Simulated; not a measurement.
# O4H4Na4, PBE: a self-consistent calculation at fixed positions

Program: an electronic-structure code (development build), plane waves with its own PAW datasets. The cell is a slab in vacuum. It was generated, and needn't be a real material.

## Input

Lengths are in Å, energies in eV and positions fractional. Keys for the starting density, mixing and convergence are left out.

```yaml
crystal:
  lattice:
    - [6.83198, 0.0, 0.0]
    - [0.592197, -3.278232, 0.0]
    - [0.0, 0.0, 22.06521364]
  atoms:
    - { symbol: O, position: [0.053453, 0.245683, 0.46292898] }
    - { symbol: O, position: [0.794121, 0.359199, 0.59477172] }
    - { symbol: O, position: [0.560674, 0.9368, 0.465075] }
    - { symbol: O, position: [0.301212, 0.024494, 0.59503988] }
    - { symbol: H, position: [0.145923, 0.175424, 0.48128969] }
    - { symbol: H, position: [0.887557, 0.299839, 0.61477826] }
    - { symbol: H, position: [0.452255, 0.989836, 0.44699244] }
    - { symbol: H, position: [0.196668, 0.121627, 0.57954976] }
    - { symbol: Na, position: [0.752579, 0.339028, 0.40075566] }
    - { symbol: Na, position: [0.484173, 0.471849, 0.53934306] }
    - { symbol: Na, position: [0.130655, 0.701739, 0.38522174] }
    - { symbol: Na, position: [0.858703, 0.830501, 0.51983827] }
kpoints:
  mp_grid: { grid: [3, 6, 1], shift: [0.0, 0.5, 0.0] }
magnetization:
  spin_polarized: false
scf:
  occupations: { method: fermi_dirac }
  lower_state_search: "off"
hamiltonian:
  pseudopotentials: { kind: paw }
  xc: pbe
efield:
  axis: 3
  dipole_correction: true
  amplitude: -0.204
basis:
  ecutwfc: 420
```

## Result

- Free energy: -8274.6761 eV per cell, -689.5563 eV per atom (its zero depends on the PAW datasets)
- Energy extrapolated to zero smearing: -8274.5850 eV per cell
- Valence electrons: 64
- k-points at the start of the run: 9
- Spin: not polarised

Electrons near each atom are the smooth valence density's integral over a sphere (radii in Å: O 0.95, H 0.66, Na 1.40). The spheres may overlap, only waves up to 11 Å⁻¹ are summed, and the values aren't ionic charges.

| Atom | Electrons |
|---|---|
| O 1 | 6.04 |
| O 2 | 5.92 |
| O 3 | 5.94 |
| O 4 | 5.83 |
| H 5 | 1.83 |
| H 6 | 1.73 |
| H 7 | 1.51 |
| H 8 | 1.60 |
| Na 9 | 8.26 |
| Na 10 | 8.37 |
| Na 11 | 8.27 |
| Na 12 | 8.38 |

Long-wave Fourier components of the smooth valence density, as its integral over the cell times exp(-iG·r), in electrons:

| h k l | d, Å | Re | Im |
|---|---|---|---|
| 0 0 1 | 22.065 | -56.5 | -2.88 |
| 0 0 2 | 11.033 | 37.2 | 3.58 |
| 0 0 3 | 7.355 | -14.2 | -1.52 |
| 1 0 0 | 6.723 | 3.12 | 7.02 |
| 1 0 1 | 6.431 | -1.66 | -11.6 |
| 1 0 -1 | 6.431 | -1.92 | -2.15 |
| 1 0 2 | 5.741 | -1.82 | 13.8 |
| 1 0 -2 | 5.741 | -0.89 | -1.11 |
| 0 0 4 | 5.516 | -3.99 | -2.11 |
| 1 0 3 | 4.962 | 5.25 | -12.5 |
| 1 0 -3 | 4.962 | 3.42 | 2.08 |
| 0 0 5 | 4.413 | 12.3 | 5.42 |
| 1 0 4 | 4.265 | -6.25 | 8.46 |
| 1 0 -4 | 4.265 | -4.29 | -1.38 |

This state isn't known to be the ground state.
